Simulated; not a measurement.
# FeF6Pt2Na, r2SCAN +U: a self-consistent calculation at fixed positions

Program: an electronic-structure code (development build), plane waves with its own PAW datasets. The cell is a known structure type with other elements put in, then strained and with its atoms displaced. It was generated, and needn't be a real material.

## Input

Lengths are in Å, energies in eV and positions fractional. Keys for the starting density, mixing and convergence are left out.

```yaml
crystal:
  lattice:
    - [0.085505, 3.716744, 3.865957]
    - [3.919994, 0.080548, 3.870915]
    - [4.022797, 3.824504, -0.022256]
  atoms:
    - { symbol: Fe, position: [0.013663, 0.992183, 0.996938], spin: 4.0 }
    - { symbol: F, position: [0.789334, 0.218856, 0.217091] }
    - { symbol: F, position: [0.228, 0.760862, 0.243117] }
    - { symbol: F, position: [0.223612, 0.772864, 0.767987] }
    - { symbol: F, position: [0.774865, 0.238857, 0.771405] }
    - { symbol: F, position: [0.214638, 0.234984, 0.77387] }
    - { symbol: F, position: [0.773255, 0.775865, 0.228544] }
    - { symbol: Pt, position: [0.254418, 0.268328, 0.247756] }
    - { symbol: Pt, position: [0.733598, 0.766144, 0.758337] }
    - { symbol: Na, position: [0.500774, 0.491067, 0.50439] }
kpoints:
  mp_grid: { grid: [4, 4, 4], shift: [0.0, 0.0, 0.0] }
magnetization:
  spin_polarized: true
  magnetic_field: -6.66
scf:
  occupations: { method: fermi_dirac }
hamiltonian:
  pseudopotentials: { kind: paw }
  xc: r2scan
  hubbard:
    projectors: all-electron-ortho-atomic
    sites: [{ species: Fe, l: d, u_eff: 3.28 }]
basis:
  ecutwfc: 500
```

## Result

- Free energy: -35898.3632 eV per cell, -3589.8363 eV per atom (its zero depends on the PAW datasets)
- Energy extrapolated to zero smearing: -35898.3135 eV per cell
- Valence electrons: 103
- k-points at the start of the run: 36
- Spin: collinear
- Total spin moment of the cell: about -3.0 μB

Electrons near each atom are the smooth valence density's integral over a sphere (radii in Å: Fe 1.40, F 0.96, Pt 1.40, Na 1.40). The spheres may overlap, only waves up to 11 Å⁻¹ are summed, and the values aren't ionic charges. The spin moments are the program's own, from other spheres that don't overlap.

| Atom | Electrons | Spin moment, μB |
|---|---|---|
| Fe 1 | 19.02 | -0.82 |
| F 2 | 6.79 | -0.03 |
| F 3 | 6.83 | -0.01 |
| F 4 | 6.79 | -0.05 |
| F 5 | 6.82 | -0.02 |
| F 6 | 6.81 | -0.01 |
| F 7 | 6.79 | -0.04 |
| Pt 8 | 16.44 | -0.85 |
| Pt 9 | 16.43 | -0.85 |
| Na 10 | 8.98 | 0.00 |

Eigenvalues of the Hubbard occupation matrices (spin up; spin down):

- Fe 1 3d: 0.10 0.23 0.25 0.99 0.99; 0.26 0.27 0.99 0.99 0.99

Long-wave Fourier components of the smooth valence density, as its integral over the cell times exp(-iG·r), in electrons:

| h k l | d, Å | Re | Im |
|---|---|---|---|
| 0 0 1 | 4.528 | 11.5 | 0.46 |
| 1 1 1 | 4.493 | 12.5 | -0.62 |
| 0 1 0 | 4.368 | 9.97 | 0.21 |
| 1 0 0 | 4.359 | 10.4 | -1.21 |
| 0 1 1 | 3.925 | 6.75 | 2.52 |
| 1 1 0 | 3.880 | 6.55 | 1.43 |
| 1 0 1 | 3.727 | 6.32 | -0.46 |
| 1 1 2 | 2.772 | 27.6 | -2.12 |
| 1 0 -1 | 2.765 | 28.1 | 0.95 |
| 1 2 1 | 2.753 | 27.1 | -3.83 |
| 0 1 -1 | 2.697 | 26.7 | -1.34 |
| 2 1 1 | 2.678 | 27.0 | -1.77 |
| 1 -1 0 | 2.639 | 26.3 | 2.45 |
| 0 1 2 | 2.391 | 0.78 | 0.36 |

This state isn't known to be the ground state.
